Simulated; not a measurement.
# Fe3As3Mn3, r2SCAN: a self-consistent calculation at fixed positions

Program: an electronic-structure code (development build), plane waves with its own PAW datasets. The cell is a slab in vacuum. It was generated, and needn't be a real material.

## Input

Lengths are in Å, energies in eV and positions fractional. Keys for the starting density, mixing and convergence are left out.

```yaml
crystal:
  lattice:
    - [6.161672, 0.0, 0.0]
    - [-3.068531, -5.528687, 0.0]
    - [0.0, 0.0, 12.478232]
  atoms:
    - { symbol: Fe, position: [0.019328, 0.267015, 0.070511] }
    - { symbol: Fe, position: [0.725922, 0.744905, 0.051716] }
    - { symbol: Fe, position: [0.239557, 0.014845, 0.080097] }
    - { symbol: As, position: [0.695337, 0.357194, 0.082811] }
    - { symbol: As, position: [0.352067, 0.675217, 0.070186] }
    - { symbol: As, position: [0.014365, 0.021768, 0.198182] }
    - { symbol: Mn, position: [0.022356, 0.622244, 0.201398] }
    - { symbol: Mn, position: [0.434911, 0.417406, 0.206455] }
    - { symbol: Mn, position: [0.631184, 0.040387, 0.208133] }
kpoints:
  mp_grid: { grid: [4, 3, 1], shift: [0.5, 0.0, 0.0] }
magnetization:
  spin_polarized: false
scf:
  occupations: { method: fermi_dirac, width: 0.0647 }
  lower_state_search: "off"
hamiltonian:
  pseudopotentials: { kind: paw }
  xc: r2scan
basis:
  ecutwfc: 500
```

## Result

- Free energy: -39747.8145 eV per cell, -4416.4238 eV per atom (its zero depends on the PAW datasets)
- Energy extrapolated to zero smearing: -39747.6683 eV per cell
- Valence electrons: 138
- k-points at the start of the run: 6
- Spin: not polarised

Electrons near each atom are the smooth valence density's integral over a sphere (radii in Å: Fe 1.40, As 1.40, Mn 1.40). The spheres may overlap, only waves up to 11 Å⁻¹ are summed, and the values aren't ionic charges.

| Atom | Electrons |
|---|---|
| Fe 1 | 15.89 |
| Fe 2 | 15.75 |
| Fe 3 | 15.98 |
| As 4 | 14.45 |
| As 5 | 14.43 |
| As 6 | 14.75 |
| Mn 7 | 14.30 |
| Mn 8 | 14.26 |
| Mn 9 | 14.25 |

Long-wave Fourier components of the smooth valence density, as its integral over the cell times exp(-iG·r), in electrons:

| h k l | d, Å | Re | Im |
|---|---|---|---|
| 0 0 1 | 12.478 | 85.3 | -88.7 |
| 0 0 2 | 6.239 | -1.08 | -84.8 |
| 0 1 0 | 5.529 | 2.98 | -2.35 |
| 1 0 0 | 5.388 | 5.79 | 1.39 |
| 1 -1 0 | 5.377 | 8.35 | 1.00 |
| 0 1 1 | 5.055 | -4.91 | -3.22 |
| 0 1 -1 | 5.055 | 4.41 | 4.68 |
| 1 0 1 | 4.946 | 3.11 | -4.06 |
| 1 0 -1 | 4.946 | 3.13 | 5.42 |
| 1 -1 1 | 4.938 | 3.93 | -1.46 |
| 1 -1 -1 | 4.938 | 7.86 | 6.24 |
| 0 0 3 | 4.159 | -23.3 | -30.0 |
| 0 1 2 | 4.138 | -8.69 | 4.07 |
| 0 1 -2 | 4.138 | -0.96 | 7.54 |

This state isn't known to be the ground state.
